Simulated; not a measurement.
# O, a composed functional: a self-consistent calculation at fixed positions

Program: an electronic-structure code (development build), plane waves with its own PAW datasets. The system is an isolated atom, molecule or cluster in a periodic box.

## Input

Lengths are in Å, energies in eV and positions fractional. Keys for the starting density, mixing and convergence are left out.

```yaml
crystal:
  lattice:
    - [11.996912, 0.0, 0.0]
    - [0.0, 11.748357, 0.0]
    - [0.0, 0.0, 9.825737]
  atoms:
    - { symbol: O, position: [0.090093, 0.283112, 0.400421] }
kpoints:
  mp_grid: { grid: [1, 1, 1], shift: [0.0, 0.0, 0.0] }
magnetization:
  spin_polarized: false
scf:
  occupations: { method: fermi_dirac }
  lower_state_search: "off"
hamiltonian:
  pseudopotentials: { kind: paw }
  xc: { exchange: r2scan, correlation: pbe }
basis:
  ecutwfc: 500
```

## Result

- Free energy: -560.3971 eV per cell, -560.3971 eV per atom (its zero depends on the PAW datasets)
- Energy extrapolated to zero smearing: -560.2062 eV per cell
- Valence electrons: 6
- k-points at the start of the run: 1
- Spin: not polarised

Electrons near each atom are the smooth valence density's integral over a sphere (radii in Å: O 0.95). The spheres may overlap, only waves up to 11 Å⁻¹ are summed, and the values aren't ionic charges.

| Atom | Electrons |
|---|---|
| O 1 | 5.03 |

Long-wave Fourier components of the smooth valence density, as its integral over the cell times exp(-iG·r), in electrons:

| h k l | d, Å | Re | Im |
|---|---|---|---|
| 1 0 0 | 11.997 | 4.94 | -3.14 |
| 0 1 0 | 11.748 | -1.21 | -5.72 |
| 0 0 1 | 9.826 | -4.69 | -3.39 |
| 1 1 0 | 8.394 | -3.99 | -4.08 |
| 1 -1 0 | 8.394 | 2.00 | 5.35 |
| 1 0 1 | 7.602 | -5.64 | -0.34 |
| 1 0 -1 | 7.602 | -2.09 | 5.25 |
| 0 1 1 | 7.537 | -2.29 | 5.16 |
| 0 1 -1 | 7.537 | 4.18 | 3.79 |
| 1 1 1 | 6.382 | 0.82 | 5.45 |
| 1 1 -1 | 6.382 | 5.43 | 0.94 |
| 1 -1 1 | 6.382 | 1.46 | -5.32 |
| 1 -1 -1 | 6.382 | -4.59 | -3.05 |
| 2 0 0 | 5.998 | 2.32 | -4.94 |

This state isn't known to be the ground state.
